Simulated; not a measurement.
# RbSbF6, a composed functional: a self-consistent calculation at fixed positions

Program: an electronic-structure code (development build), plane waves with its own PAW datasets. The cell is a known structure type with other elements put in, at an estimated volume, with no exact symmetry. It was generated, and needn't be a real material.

## Input

Lengths are in Å, energies in eV and positions fractional. Keys for the starting density, mixing and convergence are left out.

```yaml
crystal:
  lattice:
    - [3.83825576, 2.06347352, 2.72442524]
    - [-4.0585784, 2.34545452, 2.80697742]
    - [0.13404141, -4.39444596, 2.75370108]
  atoms:
    - { symbol: Rb, position: [0.487177, 0.520633, 0.508444] }
    - { symbol: Sb, position: [0.01776, 0.005268, 0.006366] }
    - { symbol: F, position: [0.202916, 0.283024, 0.925407] }
    - { symbol: F, position: [0.924523, 0.18511, 0.285012] }
    - { symbol: F, position: [0.288091, 0.915058, 0.206597] }
    - { symbol: F, position: [0.816785, 0.722079, 0.083164] }
    - { symbol: F, position: [0.093749, 0.792521, 0.717293] }
    - { symbol: F, position: [0.720905, 0.092614, 0.788593] }
kpoints:
  mp_grid: { grid: [4, 4, 4], shift: [0.0, 0.5, 0.0] }
magnetization:
  spin_polarized: false
scf:
  occupations: { method: fermi_dirac, width: 0.0356 }
  lower_state_search: "off"
hamiltonian:
  pseudopotentials: { kind: paw }
  xc: { exchange: slater, correlation: lyp }
basis:
  ecutwfc: 420
```

## Result

- Free energy: -14117.2948 eV per cell, -1764.6619 eV per atom (its zero depends on the PAW datasets)
- Energy extrapolated to zero smearing: -14117.2948 eV per cell
- Valence electrons: 66
- k-points at the start of the run: 32
- Spin: not polarised

Electrons near each atom are the smooth valence density's integral over a sphere (radii in Å: Rb 1.40, Sb 1.40, F 0.96). The spheres may overlap, only waves up to 11 Å⁻¹ are summed, and the values aren't ionic charges.

| Atom | Electrons |
|---|---|
| Rb 1 | 7.39 |
| Sb 2 | 15.03 |
| F 3 | 6.75 |
| F 4 | 6.78 |
| F 5 | 6.73 |
| F 6 | 6.72 |
| F 7 | 6.71 |
| F 8 | 6.65 |

Long-wave Fourier components of the smooth valence density, as the integral over the cell of the density times exp(-iG·r), in electrons:

| h k l | d, Å | Re | Im |
|---|---|---|---|
| 0 1 0 | 5.394 | 18.2 | 0.57 |
| 0 0 1 | 5.149 | 17.2 | -0.33 |
| 1 0 0 | 5.101 | 18.1 | -2.61 |
| 0 1 -1 | 3.959 | 14.8 | 0.51 |
| 1 -1 0 | 3.940 | 15.2 | 0.20 |
| 1 0 -1 | 3.722 | 16.1 | 0.01 |
| 1 0 1 | 3.533 | 15.3 | -2.18 |
| 0 1 1 | 3.527 | 15.0 | -2.56 |
| 1 1 0 | 3.510 | 15.9 | -0.80 |
| 1 -1 1 | 3.197 | 11.5 | -3.83 |
| 1 -1 -1 | 3.065 | 11.3 | -0.53 |
| 1 1 -1 | 3.063 | 10.2 | -1.05 |
| 1 1 1 | 2.761 | -20.6 | 0.01 |
| 0 2 0 | 2.697 | -1.51 | -2.46 |

This state isn't known to be the ground state.
